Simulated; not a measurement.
# OC3H8, PBE: a self-consistent calculation at fixed positions

Program: an electronic-structure code (development build), plane waves with its own PAW datasets. The system is an isolated atom, molecule or cluster in a periodic box.

## Input

Lengths are in Å, energies in eV and positions fractional. Keys for the starting density, mixing and convergence are left out.

```yaml
crystal:
  lattice:
    - [12.965542, 0.0, 0.0]
    - [0.0, 12.298513, 0.0]
    - [0.0, 0.0, 13.586047]
  atoms:
    - { symbol: O, position: [0.487989207, 0.390574324, 0.484635196] }
    - { symbol: C, position: [0.556555121, 0.444911518, 0.423758287] }
    - { symbol: C, position: [0.488664363, 0.43986529, 0.578309764] }
    - { symbol: C, position: [0.430439474, 0.549072554, 0.574589352] }
    - { symbol: H, position: [0.557725298, 0.408654884, 0.350949816] }
    - { symbol: H, position: [0.632254426, 0.437292704, 0.454482188] }
    - { symbol: H, position: [0.535614885, 0.528817214, 0.416547531] }
    - { symbol: H, position: [0.44931182, 0.387690832, 0.629552066] }
    - { symbol: H, position: [0.566819083, 0.451758157, 0.601037974] }
    - { symbol: H, position: [0.402308045, 0.568552816, 0.649050184] }
    - { symbol: H, position: [0.367745574, 0.541892631, 0.524031321] }
    - { symbol: H, position: [0.480558763, 0.612309168, 0.550625157] }
kpoints:
  mp_grid: { grid: [1, 1, 1], shift: [0.0, 0.0, 0.0] }
magnetization:
  spin_polarized: false
scf:
  occupations: { method: fixed }
  lower_state_search: "off"
hamiltonian:
  pseudopotentials: { kind: paw }
  xc: pbe
basis:
  ecutwfc: 420
```

## Result

- Free energy: -1447.7968 eV per cell, -120.6497 eV per atom (its zero depends on the PAW datasets)
- Valence electrons: 26
- k-points at the start of the run: 1
- Spin: not polarised

Electrons near each atom are the smooth valence density's integral over a sphere (radii in Å: O 0.95, C 1.06, H 0.66). The spheres may overlap, only waves up to 11 Å⁻¹ are summed, and the values aren't ionic charges.

| Atom | Electrons |
|---|---|
| O 1 | 6.01 |
| C 2 | 4.92 |
| C 3 | 4.85 |
| C 4 | 4.67 |
| H 5 | 0.89 |
| H 6 | 0.92 |
| H 7 | 0.92 |
| H 8 | 0.91 |
| H 9 | 0.92 |
| H 10 | 0.86 |
| H 11 | 0.90 |
| H 12 | 0.91 |

Long-wave Fourier components of the smooth valence density, as its integral over the cell times exp(-iG·r), in electrons:

| h k l | d, Å | Re | Im |
|---|---|---|---|
| 0 0 1 | 13.586 | -22.6 | 2.18 |
| 1 0 0 | 12.966 | -23.7 | -1.10 |
| 0 1 0 | 12.299 | -22.3 | -5.73 |
| 1 0 1 | 9.380 | 23.1 | -0.99 |
| 1 0 -1 | 9.380 | 18.1 | 2.90 |
| 0 1 1 | 9.118 | 18.1 | 3.22 |
| 0 1 -1 | 9.118 | 20.5 | 7.14 |
| 1 1 0 | 8.923 | 21.6 | 6.47 |
| 1 -1 0 | 8.923 | 18.9 | -4.68 |
| 1 1 1 | 7.458 | -19.9 | -4.09 |
| 1 1 -1 | 7.458 | -17.4 | -7.54 |
| 1 -1 1 | 7.458 | -19.7 | 6.02 |
| 1 -1 -1 | 7.458 | -13.2 | 2.50 |
| 0 0 2 | 6.793 | 14.3 | -3.14 |

This state isn't known to be the ground state.
